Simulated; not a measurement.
# O8CsSrNi4, r2SCAN: a self-consistent calculation at fixed positions

Program: an electronic-structure code (development build), plane waves with its own PAW datasets. The cell is a known structure type with other elements put in, at an estimated volume. It was generated, and needn't be a real material.

## Input

Lengths are in Å, energies in eV and positions fractional. Keys for the starting density, mixing and convergence are left out.

```yaml
crystal:
  lattice:
    - [5.54224843, 0.0, 0.0]
    - [-2.77112422, 4.79973108, 0.0]
    - [0.0, 0.0, 8.23097148]
  atoms:
    - { symbol: O, position: [0.6667, 0.3333, 0.5] }
    - { symbol: Cs, position: [0.0, 0.0, 0.0] }
    - { symbol: O, position: [0.3333, 0.6667, 0.0] }
    - { symbol: Sr, position: [0.0, 0.0, 0.5] }
    - { symbol: Ni, position: [0.6667, 0.3333, 0.255] }
    - { symbol: Ni, position: [0.6666, 0.3333, 0.745] }
    - { symbol: O, position: [0.515, 0.485, 0.26] }
    - { symbol: O, position: [0.97, 0.485, 0.74] }
    - { symbol: O, position: [0.515, 0.03, 0.26] }
    - { symbol: O, position: [0.515, 0.485, 0.74] }
    - { symbol: O, position: [0.97, 0.485, 0.26] }
    - { symbol: O, position: [0.515, 0.03, 0.74] }
    - { symbol: Ni, position: [0.3333, 0.6667, 0.245] }
    - { symbol: Ni, position: [0.3334, 0.6667, 0.755] }
kpoints:
  mp_grid: { grid: [4, 4, 3], shift: [0.0, 0.0, 0.0] }
magnetization:
  spin_polarized: false
scf:
  occupations: { method: fermi_dirac }
  lower_state_search: "off"
hamiltonian:
  pseudopotentials: { kind: paw }
  xc: r2scan
basis:
  ecutwfc: 500
```

## Result

- Free energy: -37151.3485 eV per cell, -2653.6677 eV per atom (its zero depends on the PAW datasets)
- Energy extrapolated to zero smearing: -37151.1865 eV per cell
- Valence electrons: 139
- k-points at the start of the run: 26
- Spin: not polarised

Electrons near each atom are the smooth valence density's integral over a sphere (radii in Å: O 0.95, Cs 1.40, Sr 1.40, Ni 1.38). The spheres may overlap, only waves up to 11 Å⁻¹ are summed, and the values aren't ionic charges.

| Atom | Electrons |
|---|---|
| O 1 | 5.51 |
| Cs 2 | 6.71 |
| O 3 | 5.52 |
| Sr 4 | 7.83 |
| Ni 5 | 22.76 |
| Ni 6 | 22.76 |
| O 7 | 6.11 |
| O 8 | 6.12 |
| O 9 | 6.12 |
| O 10 | 6.12 |
| O 11 | 6.12 |
| O 12 | 6.12 |
| Ni 13 | 18.99 |
| Ni 14 | 18.99 |

Long-wave Fourier components of the smooth valence density, as its integral over the cell times exp(-iG·r), in electrons:

| h k l | d, Å | Re | Im |
|---|---|---|---|
| 0 0 1 | 8.231 | -3.05 | 0.00 |
| 0 1 0 | 4.800 | -35.8 | -3.86 |
| 1 -1 0 | 4.800 | -35.8 | -3.86 |
| 1 0 0 | 4.800 | -35.8 | 3.86 |
| 0 1 1 | 4.146 | -0.57 | 11.1 |
| 0 1 -1 | 4.146 | -0.57 | 11.1 |
| 1 -1 1 | 4.146 | -0.57 | 11.1 |
| 1 -1 -1 | 4.146 | -0.57 | 11.1 |
| 1 0 1 | 4.146 | -0.57 | -11.1 |
| 1 0 -1 | 4.146 | -0.57 | -11.1 |
| 0 0 2 | 4.115 | -69.2 | 0.00 |
| 0 1 2 | 3.124 | 39.9 | 3.20 |
| 0 1 -2 | 3.124 | 39.9 | 3.20 |
| 1 -1 2 | 3.124 | 39.9 | 3.20 |

This state isn't known to be the ground state.
